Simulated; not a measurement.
# Cu2Ge2Ce2, a composed functional: a self-consistent calculation at fixed positions

Program: an electronic-structure code (development build), plane waves with its own PAW datasets. The cell is strained, with displaced atoms. It was generated, and needn't be a real material.

## Input

Lengths are in Å, energies in eV and positions fractional. Keys for the starting density, mixing and convergence are left out.

```yaml
crystal:
  lattice:
    - [2.206879, 3.898838, 0.096665]
    - [-2.187517, 3.88766, 0.005676]
    - [0.16749, 0.108765, 8.14807]
  atoms:
    - { symbol: Cu, position: [0.367776, 0.297144, 0.271022] }
    - { symbol: Cu, position: [0.690367, 0.623487, 0.740412] }
    - { symbol: Ge, position: [0.378097, 0.308559, 0.710699] }
    - { symbol: Ge, position: [0.650014, 0.70136, 0.285255] }
    - { symbol: Ce, position: [0.019919, 0.086614, 0.983679] }
    - { symbol: Ce, position: [0.952549, 0.032838, 0.507401] }
kpoints:
  mp_grid: { grid: [5, 5, 3], shift: [0.0, 0.0, 0.5] }
magnetization:
  spin_polarized: false
scf:
  occupations: { method: fermi_dirac }
  lower_state_search: "off"
hamiltonian:
  pseudopotentials: { kind: paw }
  xc: { exchange: pbe, correlation: pbe }
basis:
  ecutwfc: 420
```

## Result

- Free energy: -34993.7288 eV per cell, -5832.2881 eV per atom (its zero depends on the PAW datasets)
- Energy extrapolated to zero smearing: -34993.4634 eV per cell
- Valence electrons: 90
- k-points at the start of the run: 38
- Spin: not polarised

Electrons near each atom are the smooth valence density's integral over a sphere (radii in Å: Cu 1.40, Ge 1.40, Ce 1.40). The spheres may overlap, only waves up to 11 Å⁻¹ are summed, and the values aren't ionic charges.

| Atom | Electrons |
|---|---|
| Cu 1 | 18.51 |
| Cu 2 | 18.56 |
| Ge 3 | 13.08 |
| Ge 4 | 12.98 |
| Ce 5 | 9.22 |
| Ce 6 | 9.38 |

Long-wave Fourier components of the smooth valence density, as its integral over the cell times exp(-iG·r), in electrons:

| h k l | d, Å | Re | Im |
|---|---|---|---|
| 0 0 1 | 8.141 | -9.72 | 1.57 |
| 0 0 2 | 4.070 | -38.4 | 2.56 |
| 1 1 0 | 3.892 | -13.8 | -3.10 |
| 1 0 0 | 3.832 | -18.6 | 5.49 |
| 0 1 0 | 3.818 | -11.6 | -8.55 |
| 1 1 1 | 3.548 | 12.7 | -0.86 |
| 1 0 1 | 3.534 | -5.24 | 2.36 |
| 0 1 -1 | 3.487 | 7.92 | 6.15 |
| 1 1 -1 | 3.476 | -7.61 | -10.1 |
| 0 1 1 | 3.427 | -3.68 | -6.57 |
| 1 0 -1 | 3.403 | 15.4 | -5.94 |
| 1 0 2 | 2.861 | 31.6 | -3.94 |
| 1 1 2 | 2.851 | 31.2 | -3.40 |
| 0 1 -2 | 2.817 | 29.7 | -0.83 |

This state isn't known to be the ground state.
